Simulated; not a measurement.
# GeAu2S2, ωPBEh with spin-orbit coupling: a self-consistent calculation at fixed positions

Program: an electronic-structure code (development build), plane waves with its own PAW datasets. The cell is a known structure type with other elements put in, at an estimated volume. It was generated, and needn't be a real material.

## Input

Lengths are in Å, energies in eV and positions fractional. Keys for the starting density, mixing and convergence are left out.

```yaml
crystal:
  lattice:
    - [4.050473, 0.0, 0.0]
    - [-2.025237, 3.507815, 0.0]
    - [0.0, 0.0, 6.643663]
  atoms:
    - { symbol: Ge, position: [0.0, 0.0, 0.0] }
    - { symbol: Au, position: [0.3333, 0.6667, 0.6225] }
    - { symbol: Au, position: [0.6667, 0.3333, 0.3775] }
    - { symbol: S, position: [0.3333, 0.6667, 0.2529] }
    - { symbol: S, position: [0.6667, 0.3333, 0.7471] }
kpoints:
  mp_grid: { grid: [3, 3, 2], shift: [0, 0, 0] }
magnetization:
  noncollinear: true
  spin_orbit: true
scf:
  occupations: { method: fermi_dirac }
hamiltonian:
  pseudopotentials: { kind: paw_fr }
  xc: wpbeh
basis:
  ecutwfc: 420
```

## Result

The hybrid ran on the mesh above. Its free energy and density were then corrected to a 5×5×3 mesh, by adding the change that a PBE run showed between the two meshes.

- Free energy: -32407.3049 eV per cell, -6481.4610 eV per atom (its zero depends on the PAW datasets)
- Valence electrons: 64
- k-points at the start of the run: 8
- Spin: spinor wavefunctions, with every site's spin moment under 0.01 μB

Electrons near each atom are the smooth valence density's integral over a sphere (radii in Å: Ge 1.40, Au 1.40, S 1.32). The spheres may overlap, only waves up to 11 Å⁻¹ are summed, and the values aren't ionic charges.

| Atom | Electrons |
|---|---|
| Ge 1 | 12.29 |
| Au 2 | 18.03 |
| Au 3 | 18.03 |
| S 4 | 5.48 |
| S 5 | 5.48 |

Long-wave Fourier components of the smooth valence density, as its integral over the cell times exp(-iG·r), in electrons:

| h k l | d, Å | Re | Im |
|---|---|---|---|
| 0 0 1 | 6.644 | -12.0 | 0.00 |
| 1 0 0 | 3.508 | -6.16 | 0.00 |
| 0 1 0 | 3.508 | -6.16 | 0.00 |
| 1 -1 0 | 3.508 | -6.18 | 0.00 |
| 0 0 2 | 3.322 | 4.79 | 0.00 |
| 0 1 1 | 3.102 | 8.55 | 0.00 |
| 0 1 -1 | 3.102 | 28.2 | 0.00 |
| 1 0 1 | 3.102 | 28.2 | 0.00 |
| 1 0 -1 | 3.102 | 8.55 | 0.00 |
| 1 -1 1 | 3.102 | 8.57 | 0.00 |
| 1 -1 -1 | 3.102 | 28.2 | 0.00 |
| 0 1 2 | 2.412 | 25.8 | 0.00 |
| 0 1 -2 | 2.412 | -6.45 | 0.00 |
| 1 0 2 | 2.412 | -6.45 | 0.00 |

This state isn't known to be the ground state.
